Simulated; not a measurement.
# O6V2Cu2, PBE +U: a self-consistent calculation at fixed positions

Program: an electronic-structure code (development build), plane waves with its own PAW datasets. The cell matches entry 1526340 of the Crystallography Open Database, at 0.999 times its volume per atom. It carries a charge of -1 e.

## Input

Lengths are in Å, energies in eV and positions fractional. Keys for the starting density, mixing and convergence are left out.

```yaml
crystal:
  lattice:
    - [7.33501275, 4.8501954, 0.0]
    - [-0.03210369, 5.99630301, 4.12781247]
    - [2.55704065, 1.14610761, 4.12781247]
  atoms:
    - { symbol: O, position: [0.30385, 0.92095, 0.05075], spin: 0.0 }
    - { symbol: O, position: [0.80385, 0.42095, 0.55075], spin: 0.0 }
    - { symbol: V, position: [0.14675, 0.79005, 0.06195], spin: -2.0 }
    - { symbol: V, position: [0.64675, 0.29005, 0.56195], spin: -2.0 }
    - { symbol: O, position: [0.106, 0.6576, 0.9052], spin: 0.0 }
    - { symbol: O, position: [0.606, 0.1576, 0.4052], spin: 0.0 }
    - { symbol: O, position: [0.417, 0.3509, 0.8564], spin: 0.0 }
    - { symbol: O, position: [0.917, 0.8509, 0.3564], spin: 0.0 }
    - { symbol: Cu, position: [0.1446, 0.2844, 0.0768], spin: 1.0 }
    - { symbol: Cu, position: [0.6446, 0.7844, 0.5768], spin: 1.0 }
kpoints:
  mp_grid: { grid: [3, 4, 5], shift: [0.5, 0.5, 0.0] }
magnetization:
  spin_polarized: true
scf:
  occupations: { method: methfessel_paxton, width: 0.0267 }
hamiltonian:
  pseudopotentials: { kind: paw }
  xc: pbe
  hubbard:
    projectors: all-electron-ortho-atomic
    sites:
      - { species: Cu, l: d, u_eff: 5.61 }
      - { species: V, l: d, u_eff: 3.38 }
total_charge: -1
basis:
  ecutwfc: 420
```

## Result

- Free energy: -22460.6095 eV per cell, -2246.0610 eV per atom (its zero depends on the PAW datasets)
- Energy extrapolated to zero smearing: -22460.6096 eV per cell
- Valence electrons: 101
- k-points at the start of the run: 30
- Spin: collinear
- Total spin moment of the cell: about -1.0 μB

Electrons near each atom are the smooth valence density's integral over a sphere (radii in Å: O 0.95, V 1.40, Cu 1.40). The spheres may overlap, only waves up to 11 Å⁻¹ are summed, and the values aren't ionic charges. The spin moments are the program's own, from other spheres that don't overlap.

| Atom | Electrons | Spin moment, μB |
|---|---|---|
| O 1 | 5.45 | 0.31 |
| O 2 | 5.45 | 0.31 |
| V 3 | 12.84 | -0.94 |
| V 4 | 12.84 | -0.94 |
| O 5 | 5.55 | 0.29 |
| O 6 | 5.55 | 0.29 |
| O 7 | 5.57 | 0.26 |
| O 8 | 5.57 | 0.26 |
| Cu 9 | 18.09 | 0.07 |
| Cu 10 | 18.09 | 0.07 |

Long-wave Fourier components of the smooth valence density, as the integral over the cell of the density times exp(-iG·r), in electrons:

| h k l | d, Å | Re | Im |
|---|---|---|---|
| 1 1 0 | 4.673 | -7.42 | 4.45 |
| 0 1 1 | 4.128 | -5.65 | -13.5 |
| 1 -1 0 | 4.088 | 0.53 | -5.05 |
| 2 1 1 | 4.088 | -4.63 | 23.7 |
| 1 0 1 | 3.745 | 12.9 | -67.8 |
| 2 0 0 | 3.624 | -12.8 | -42.7 |
| 1 2 1 | 3.610 | 20.8 | 31.0 |
| 1 0 -1 | 2.750 | 33.5 | -32.6 |
| 0 2 0 | 2.720 | -40.1 | 26.3 |
| 3 2 1 | 2.673 | 35.1 | -3.09 |
| 2 2 2 | 2.493 | 29.5 | -13.6 |
| 3 0 1 | 2.480 | -26.3 | -8.62 |
| 1 -2 -1 | 2.456 | -36.5 | 7.08 |
| 0 1 -1 | 2.395 | 2.78 | 1.04 |

This state isn't known to be the ground state.
